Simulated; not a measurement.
# Yb2S2Te, a composed functional: a self-consistent calculation at fixed positions

Program: an electronic-structure code (development build), plane waves with its own PAW datasets. The cell is a known structure type with other elements put in, at an estimated volume. It was generated, and needn't be a real material.

## Input

Lengths are in Å, energies in eV and positions fractional. Keys for the starting density, mixing and convergence are left out.

```yaml
crystal:
  lattice:
    - [4.44639703, 0.0, 0.0]
    - [-2.22319851, 3.85069654, 0.0]
    - [0.0, 0.0, 7.42133521]
  atoms:
    - { symbol: Yb, position: [0.3333, 0.6667, 0.26589] }
    - { symbol: Yb, position: [0.6667, 0.3333, 0.73411] }
    - { symbol: S, position: [0.3333, 0.6667, 0.63633] }
    - { symbol: S, position: [0.6667, 0.3333, 0.36367] }
    - { symbol: Te, position: [0.0, 0.0, 0.0] }
kpoints:
  mp_grid: { grid: [5, 5, 3], shift: [0.0, 0.0, 0.5] }
magnetization:
  spin_polarized: false
scf:
  occupations: { method: gaussian, width: 0.1205 }
  lower_state_search: "off"
hamiltonian:
  pseudopotentials: { kind: paw }
  xc:
    exchange: { pbe: { weight: 1.0, kappa: 0.798, mu: 0.1509 } }
    correlation: pbesol
basis:
  ecutwfc: 420
```

## Result

- Free energy: -36146.6222 eV per cell, -7229.3244 eV per atom (its zero depends on the PAW datasets)
- Energy extrapolated to zero smearing: -36146.5830 eV per cell
- Valence electrons: 76
- k-points at the start of the run: 24
- Spin: not polarised

Electrons near each atom are the smooth valence density's integral over a sphere (radii in Å: Yb 1.40, S 1.32, Te 1.40). The spheres may overlap, only waves up to 11 Å⁻¹ are summed, and the values aren't ionic charges.

| Atom | Electrons |
|---|---|
| Yb 1 | 22.04 |
| Yb 2 | 22.04 |
| S 3 | 5.40 |
| S 4 | 5.40 |
| Te 5 | 14.15 |

Long-wave Fourier components of the smooth valence density, as its integral over the cell times exp(-iG·r), in electrons:

| h k l | d, Å | Re | Im |
|---|---|---|---|
| 0 0 1 | 7.421 | 3.09 | 0.00 |
| 1 0 0 | 3.851 | -11.0 | 0.00 |
| 0 1 0 | 3.851 | -11.0 | 0.00 |
| 1 -1 0 | 3.851 | -11.0 | 0.00 |
| 0 0 2 | 3.711 | -25.8 | 0.00 |
| 1 0 1 | 3.418 | -11.7 | 0.00 |
| 1 0 -1 | 3.418 | 40.3 | 0.00 |
| 0 1 1 | 3.418 | 40.3 | 0.00 |
| 0 1 -1 | 3.418 | -11.7 | 0.00 |
| 1 -1 1 | 3.418 | 40.3 | 0.00 |
| 1 -1 -1 | 3.418 | -11.6 | 0.00 |
| 0 1 2 | 2.672 | 22.0 | 0.00 |
| 0 1 -2 | 2.672 | 25.3 | 0.00 |
| 1 0 2 | 2.672 | 25.3 | 0.00 |

This state isn't known to be the ground state.
